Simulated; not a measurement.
# Nb2La3N5, a composed functional: a self-consistent calculation at fixed positions

Program: an electronic-structure code (development build), plane waves with its own PAW datasets. The cell is a crystal's, with a point defect. It was generated, and needn't be a real material.

## Input

Lengths are in Å, energies in eV and positions fractional. Keys for the starting density, mixing and convergence are left out.

```yaml
crystal:
  lattice:
    - [0.008441, 4.116676, 0.037765]
    - [4.181318, 0.008441, -0.011492]
    - [2.12377, 1.967618, -10.266401]
  atoms:
    - { symbol: Nb, position: [0.400763, 0.37426, 0.181253], spin: 1.0 }
    - { symbol: Nb, position: [0.565763, 0.616055, 0.816448], spin: 1.0 }
    - { symbol: La, position: [0.002479, 0.98498, 0.007458] }
    - { symbol: La, position: [0.8595, 0.797163, 0.362278] }
    - { symbol: La, position: [0.144961, 0.166754, 0.634241] }
    - { symbol: "N", position: [0.28737, 0.344226, 0.394825] }
    - { symbol: "N", position: [0.685485, 0.667232, 0.603096] }
    - { symbol: "N", position: [0.925732, 0.420062, 0.177879] }
    - { symbol: "N", position: [0.103297, 0.61528, 0.827995] }
    - { symbol: "N", position: [0.610795, 0.104213, 0.812113] }
kpoints:
  mp_grid: { grid: [5, 5, 2], shift: [0.0, 0.0, 0.5] }
magnetization:
  spin_polarized: true
scf:
  occupations: { method: fermi_dirac }
hamiltonian:
  pseudopotentials: { kind: paw }
  xc: { exchange: r2scan, correlation: pbesol }
basis:
  ecutwfc: 500
```

## Result

- Free energy: -29907.9250 eV per cell, -2990.7925 eV per atom (its zero depends on the PAW datasets)
- Energy extrapolated to zero smearing: -29907.8608 eV per cell
- Valence electrons: 84
- k-points at the start of the run: 25
- Spin: collinear
- Total spin moment of the cell: about 1.1 μB

Electrons near each atom are the smooth valence density's integral over a sphere (radii in Å: Nb 1.40, La 1.40, N 1.02). The spheres may overlap, only waves up to 11 Å⁻¹ are summed, and the values aren't ionic charges. The spin moments are the program's own, from other spheres that don't overlap.

| Atom | Electrons | Spin moment, μB |
|---|---|---|
| Nb 1 | 11.43 | 0.28 |
| Nb 2 | 11.73 | 0.01 |
| La 3 | 8.19 | 0.06 |
| La 4 | 8.16 | 0.01 |
| La 5 | 8.13 | 0.01 |
| N 6 | 4.74 | 0.02 |
| N 7 | 4.72 | 0.03 |
| N 8 | 4.97 | -0.04 |
| N 9 | 5.01 | 0.01 |
| N 10 | 4.93 | 0.02 |

Long-wave Fourier components of the smooth valence density, as its integral over the cell times exp(-iG·r), in electrons:

| h k l | d, Å | Re | Im |
|---|---|---|---|
| 0 0 1 | 10.278 | 5.43 | 3.86 |
| 0 0 2 | 5.139 | -14.0 | 2.40 |
| 0 1 1 | 4.102 | -9.48 | 3.47 |
| 0 1 0 | 4.093 | -9.84 | -0.85 |
| 1 0 0 | 4.050 | -0.51 | -0.09 |
| 1 0 1 | 4.022 | -5.35 | -4.90 |
| 0 1 2 | 3.578 | -0.33 | 2.37 |
| 0 1 -1 | 3.560 | 8.04 | -4.35 |
| 1 0 -1 | 3.558 | 3.40 | 4.69 |
| 1 0 2 | 3.500 | 5.80 | -3.20 |
| 0 0 3 | 3.426 | -9.86 | -1.76 |
| 0 1 3 | 2.940 | 17.7 | 1.26 |
| 1 1 1 | 2.939 | 20.7 | 5.30 |
| 1 0 -2 | 2.936 | 11.6 | 1.36 |

This state isn't known to be the ground state.
